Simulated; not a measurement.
# ClBi2O4, HSE06: a self-consistent calculation at fixed positions

Program: an electronic-structure code (development build), plane waves with its own PAW datasets. The cell is a crystal's, with a point defect. It was generated, and needn't be a real material.

## Input

Lengths are in Å, energies in eV and positions fractional. Keys for the starting density, mixing and convergence are left out.

```yaml
crystal:
  lattice:
    - [3.840621, 0.003463, 0.07762]
    - [0.003463, 3.778788, 0.029596]
    - [0.179614, 0.068486, 8.906914]
  atoms:
    - { symbol: Cl, position: [0.022139, 0.038838, 0.502568] }
    - { symbol: Bi, position: [0.563024, 0.510541, 0.749923] }
    - { symbol: Bi, position: [0.495477, 0.42893, 0.281064] }
    - { symbol: O, position: [0.459939, 0.969989, 0.853343] }
    - { symbol: O, position: [0.984933, 0.509394, 0.814793] }
    - { symbol: O, position: [0.536018, 0.991664, 0.16636] }
    - { symbol: O, position: [0.925446, 0.507266, 0.121054] }
kpoints:
  mp_grid: { grid: [3, 3, 1], shift: [0, 0, 0] }
magnetization:
  spin_polarized: false
scf:
  occupations: { method: fermi_dirac, width: 0.0229 }
hamiltonian:
  pseudopotentials: { kind: paw }
  xc: hse06
basis:
  ecutwfc: 420
```

## Result

The hybrid ran on the mesh above. Its free energy and density were then corrected to a 5×5×2 mesh, by adding the change that a PBE run showed between the two meshes.

- Free energy: -28137.1742 eV per cell, -4019.5963 eV per atom (its zero depends on the PAW datasets)
- Valence electrons: 61
- k-points at the start of the run: 5
- Spin: not polarised

Electrons near each atom are the smooth valence density's integral over a sphere (radii in Å: Cl 1.28, Bi 1.40, O 0.95). The spheres may overlap, only waves up to 11 Å⁻¹ are summed, and the values aren't ionic charges.

| Atom | Electrons |
|---|---|
| Cl 1 | 6.20 |
| Bi 2 | 13.36 |
| Bi 3 | 12.84 |
| O 4 | 5.57 |
| O 5 | 5.82 |
| O 6 | 5.57 |
| O 7 | 5.36 |

Long-wave Fourier components of the smooth valence density, as its integral over the cell times exp(-iG·r), in electrons:

| h k l | d, Å | Re | Im |
|---|---|---|---|
| 0 0 1 | 8.901 | 3.98 | 1.30 |
| 0 0 2 | 4.450 | -22.6 | 3.07 |
| 1 0 0 | 3.838 | -14.1 | 5.33 |
| 0 1 0 | 3.778 | -13.5 | -2.84 |
| 1 0 1 | 3.577 | -3.34 | 4.93 |
| 0 1 1 | 3.498 | -7.40 | 0.38 |
| 1 0 -1 | 3.474 | -1.80 | -0.37 |
| 0 1 -1 | 3.459 | 2.47 | 5.08 |
| 0 0 3 | 2.967 | -14.5 | -4.49 |
| 1 0 2 | 2.966 | 21.8 | -7.65 |
| 0 1 2 | 2.903 | 17.1 | -0.03 |
| 0 1 -2 | 2.859 | 15.7 | 2.28 |
| 1 0 -2 | 2.850 | 13.8 | 0.43 |
| 1 1 0 | 2.695 | -0.51 | -3.88 |

This state isn't known to be the ground state.
